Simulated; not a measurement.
# Ni2Cr4O8, a composed functional: a self-consistent calculation at fixed positions

Program: an electronic-structure code (development build), plane waves with its own PAW datasets. The cell is a known structure type with other elements put in, then strained and with its atoms displaced. It was generated, and needn't be a real material.

## Input

Lengths are in Å, energies in eV and positions fractional. Keys for the starting density, mixing and convergence are left out.

```yaml
crystal:
  lattice:
    - [-2.923442, 3.040776, 3.714853]
    - [3.016591, -3.00533, 3.759566]
    - [2.84177, 2.923659, -3.687388]
  atoms:
    - { symbol: Ni, position: [0.627801, 0.374227, 0.273385] }
    - { symbol: Ni, position: [0.367357, 0.619335, 0.724306] }
    - { symbol: Cr, position: [0.977437, 0.976373, 0.957944] }
    - { symbol: Cr, position: [0.017453, 0.509363, 0.011016] }
    - { symbol: Cr, position: [0.504241, 0.042052, 0.536606] }
    - { symbol: Cr, position: [0.049437, 0.025834, 0.513584] }
    - { symbol: O, position: [0.749108, 0.252164, 0.542375] }
    - { symbol: O, position: [0.281478, 0.234139, 0.452341] }
    - { symbol: O, position: [0.259278, 0.294063, 0.976682] }
    - { symbol: O, position: [0.231311, 0.796343, 0.037714] }
    - { symbol: O, position: [0.223328, 0.780948, 0.504185] }
    - { symbol: O, position: [0.71744, 0.189436, 0.950621] }
    - { symbol: O, position: [0.752794, 0.750472, 0.027882] }
    - { symbol: O, position: [0.766455, 0.786696, 0.513646] }
kpoints:
  mp_grid: { grid: [4, 4, 5], shift: [0.0, 0.5, 0.0] }
magnetization:
  spin_polarized: false
scf:
  occupations: { method: fermi_dirac, width: 0.1113 }
  lower_state_search: "off"
hamiltonian:
  pseudopotentials: { kind: paw }
  xc: { exchange: r2scan, correlation: pbe }
basis:
  ecutwfc: 500
```

## Result

- Free energy: -29765.3354 eV per cell, -2126.0954 eV per atom (its zero depends on the PAW datasets)
- Energy extrapolated to zero smearing: -29765.0603 eV per cell
- Valence electrons: 140
- k-points at the start of the run: 40
- Spin: not polarised

Electrons near each atom are the smooth valence density's integral over a sphere (radii in Å: Ni 1.38, Cr 1.40, O 0.95). The spheres may overlap, only waves up to 11 Å⁻¹ are summed, and the values aren't ionic charges.

| Atom | Electrons |
|---|---|
| Ni 1 | 18.39 |
| Ni 2 | 18.36 |
| Cr 3 | 14.44 |
| Cr 4 | 14.33 |
| Cr 5 | 15.68 |
| Cr 6 | 14.68 |
| O 7 | 5.94 |
| O 8 | 5.89 |
| O 9 | 5.80 |
| O 10 | 5.85 |
| O 11 | 5.90 |
| O 12 | 5.85 |
| O 13 | 5.76 |
| O 14 | 5.80 |

Long-wave Fourier components of the smooth valence density, as the integral over the cell of the density times exp(-iG·r), in electrons:

| h k l | d, Å | Re | Im |
|---|---|---|---|
| 1 0 0 | 4.683 | 0.39 | -3.08 |
| 0 1 0 | 4.666 | 4.47 | -2.72 |
| 0 1 -1 | 4.638 | -2.26 | 0.41 |
| 1 0 -1 | 4.554 | 6.74 | 2.64 |
| 1 -1 0 | 4.237 | 0.20 | -6.69 |
| 0 0 1 | 4.121 | -4.80 | 6.15 |
| 1 1 -1 | 3.736 | -2.27 | 3.36 |
| 1 -1 1 | 2.981 | -27.3 | 5.26 |
| 1 -1 -1 | 2.928 | 26.9 | 6.71 |
| 0 2 -1 | 2.818 | -24.4 | 2.86 |
| 1 1 0 | 2.802 | 25.0 | 8.28 |
| 2 0 -1 | 2.787 | 26.6 | -0.02 |
| 1 1 -2 | 2.735 | -24.1 | 1.41 |
| 1 -2 1 | 2.531 | 26.4 | 2.31 |

This state isn't known to be the ground state. Spin polarisation was switched off, and a magnetic state may lie much lower.
